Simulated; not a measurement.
# Cd2B3O6, PBE with spin-orbit coupling: a self-consistent calculation at fixed positions

Program: an electronic-structure code (development build), plane waves with its own PAW datasets. The cell is a known structure type with other elements put in, then strained and with its atoms displaced. It was generated, and needn't be a real material.

## Input

Lengths are in Å, energies in eV and positions fractional. Keys for the starting density, mixing and convergence are left out.

```yaml
crystal:
  lattice:
    - [5.294016, -0.039851, -0.001338]
    - [-0.039851, 5.326215, -0.011898]
    - [-0.001338, -0.011898, 5.308732]
  atoms:
    - { symbol: Cd, position: [0.00929, 0.994903, 0.008074] }
    - { symbol: Cd, position: [0.489548, 0.491163, 0.508075] }
    - { symbol: B, position: [0.012006, 0.492801, 0.485439] }
    - { symbol: B, position: [0.498896, 0.005262, 0.521811] }
    - { symbol: B, position: [0.494179, 0.5026, 0.005586] }
    - { symbol: O, position: [0.988704, 0.23553, 0.495906] }
    - { symbol: O, position: [0.994286, 0.754936, 0.513585] }
    - { symbol: O, position: [0.527234, 0.99747, 0.236619] }
    - { symbol: O, position: [0.475209, 0.008729, 0.764199] }
    - { symbol: O, position: [0.236011, 0.479555, 0.979112] }
    - { symbol: O, position: [0.740363, 0.496068, 0.012551] }
kpoints:
  mp_grid: { grid: [4, 4, 4], shift: [0.5, 0.5, 0.5] }
magnetization:
  noncollinear: true
  spin_orbit: true
scf:
  occupations: { method: fermi_dirac }
hamiltonian:
  pseudopotentials: { kind: paw_fr }
  xc: pbe
basis:
  ecutwfc: 420
```

## Result

- Free energy: -20384.1459 eV per cell, -1853.1042 eV per atom (its zero depends on the PAW datasets)
- Energy extrapolated to zero smearing: -20384.1242 eV per cell
- Valence electrons: 85
- k-points at the start of the run: 32
- Spin: spinor wavefunctions, with every site's spin moment under 0.01 μB

Electrons near each atom are the smooth valence density's integral over a sphere (radii in Å: Cd 1.40, B 1.15, O 0.95). The spheres may overlap, only waves up to 11 Å⁻¹ are summed, and the values aren't ionic charges.

| Atom | Electrons |
|---|---|
| Cd 1 | 18.12 |
| Cd 2 | 18.54 |
| B 3 | 4.07 |
| B 4 | 4.08 |
| B 5 | 4.53 |
| O 6 | 5.68 |
| O 7 | 5.65 |
| O 8 | 5.55 |
| O 9 | 5.77 |
| O 10 | 5.69 |
| O 11 | 5.76 |

Long-wave Fourier components of the smooth valence density, as its integral over the cell times exp(-iG·r), in electrons:

| h k l | d, Å | Re | Im |
|---|---|---|---|
| 0 1 0 | 5.326 | -1.53 | -1.59 |
| 0 0 1 | 5.309 | -1.27 | 0.61 |
| 1 0 0 | 5.294 | -1.93 | -1.70 |
| 1 -1 0 | 3.783 | 19.7 | -1.14 |
| 0 1 -1 | 3.768 | 19.0 | 2.11 |
| 0 1 1 | 3.751 | 18.8 | -0.74 |
| 1 0 -1 | 3.749 | 15.1 | 1.17 |
| 1 0 1 | 3.747 | 20.5 | -1.73 |
| 1 1 0 | 3.727 | 18.7 | 1.81 |
| 1 -1 1 | 3.085 | 4.01 | -1.60 |
| 1 -1 -1 | 3.077 | 1.39 | -1.42 |
| 1 1 -1 | 3.055 | 1.95 | -1.83 |
| 1 1 1 | 3.045 | 1.17 | -2.54 |
| 0 2 0 | 2.663 | 35.3 | 2.58 |

This state isn't known to be the ground state.
